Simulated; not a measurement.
# Se4RuNb2, r2SCAN +U: a self-consistent calculation at fixed positions

Program: an electronic-structure code (development build), plane waves with its own PAW datasets. The cell is a known structure type with other elements put in, then strained and with its atoms displaced. It was generated, and needn't be a real material.

## Input

Lengths are in Å, energies in eV and positions fractional. Keys for the starting density, mixing and convergence are left out.

```yaml
crystal:
  lattice:
    - [0.016115, 3.530868, -0.027365]
    - [3.968527, -1.790232, 5.532753]
    - [3.197061, 0.057272, -5.63081]
  atoms:
    - { symbol: Se, position: [0.63588, 0.27888, 0.981248] }
    - { symbol: Se, position: [0.378007, 0.721657, 0.017324] }
    - { symbol: Ru, position: [0.990431, 0.997582, 0.986893], spin: 2.0 }
    - { symbol: Se, position: [0.90918, 0.800117, 0.558705] }
    - { symbol: Se, position: [0.102495, 0.192601, 0.43638] }
    - { symbol: Nb, position: [0.255497, 0.51579, 0.328476], spin: 1.0 }
    - { symbol: Nb, position: [0.738058, 0.483157, 0.68211], spin: 1.0 }
kpoints:
  mp_grid: { grid: [5, 3, 3], shift: [0.0, 0.0, 0.0] }
magnetization:
  spin_polarized: true
scf:
  occupations: { method: gaussian, width: 0.0903 }
hamiltonian:
  pseudopotentials: { kind: paw }
  xc: r2scan
  hubbard:
    projectors: all-electron-ortho-atomic
    sites:
      - { species: Nb, l: d, u: 4.28, j: 0.95 }
      - { species: Ru, l: d, u: 1.92, j: 0.69 }
    double_counting: amf
basis:
  ecutwfc: 500
```

## Result

- Free energy: -36936.9996 eV per cell, -5276.7142 eV per atom (its zero depends on the PAW datasets)
- Energy extrapolated to zero smearing: -36936.9971 eV per cell
- Valence electrons: 106
- k-points at the start of the run: 23
- Spin: collinear
- Total spin moment of the cell: about 0.0 μB

Electrons near each atom are the smooth valence density's integral over a sphere (radii in Å: Se 1.40, Ru 1.40, Nb 1.40). The spheres may overlap, only waves up to 11 Å⁻¹ are summed, and the values aren't ionic charges. The spin moments are the program's own, from other spheres that don't overlap.

| Atom | Electrons | Spin moment, μB |
|---|---|---|
| Se 1 | 15.17 | 0.04 |
| Se 2 | 15.16 | 0.03 |
| Ru 3 | 14.98 | 0.39 |
| Se 4 | 15.30 | 0.04 |
| Se 5 | 15.24 | 0.04 |
| Nb 6 | 11.35 | -0.17 |
| Nb 7 | 11.34 | -0.19 |

Long-wave Fourier components of the smooth valence density, as its integral over the cell times exp(-iG·r), in electrons:

| h k l | d, Å | Re | Im |
|---|---|---|---|
| 0 1 0 | 6.183 | -3.22 | 0.37 |
| 0 0 1 | 5.885 | 6.08 | 1.18 |
| 0 1 -1 | 5.580 | 14.1 | -0.57 |
| 0 1 1 | 3.582 | 2.09 | 0.20 |
| 1 0 0 | 3.395 | 12.8 | 0.64 |
| 1 -1 0 | 3.395 | 15.0 | -0.08 |
| 0 2 -1 | 3.377 | 8.24 | 0.14 |
| 0 1 -2 | 3.230 | 1.41 | -0.65 |
| 1 -1 1 | 3.122 | -0.11 | 2.00 |
| 0 2 0 | 3.091 | -14.5 | -0.34 |
| 1 0 -1 | 3.075 | -2.87 | 1.75 |
| 0 0 2 | 2.942 | 37.8 | 2.78 |
| 1 0 1 | 2.822 | -38.3 | 2.51 |
| 0 2 -2 | 2.790 | -38.3 | -2.01 |

This state isn't known to be the ground state.
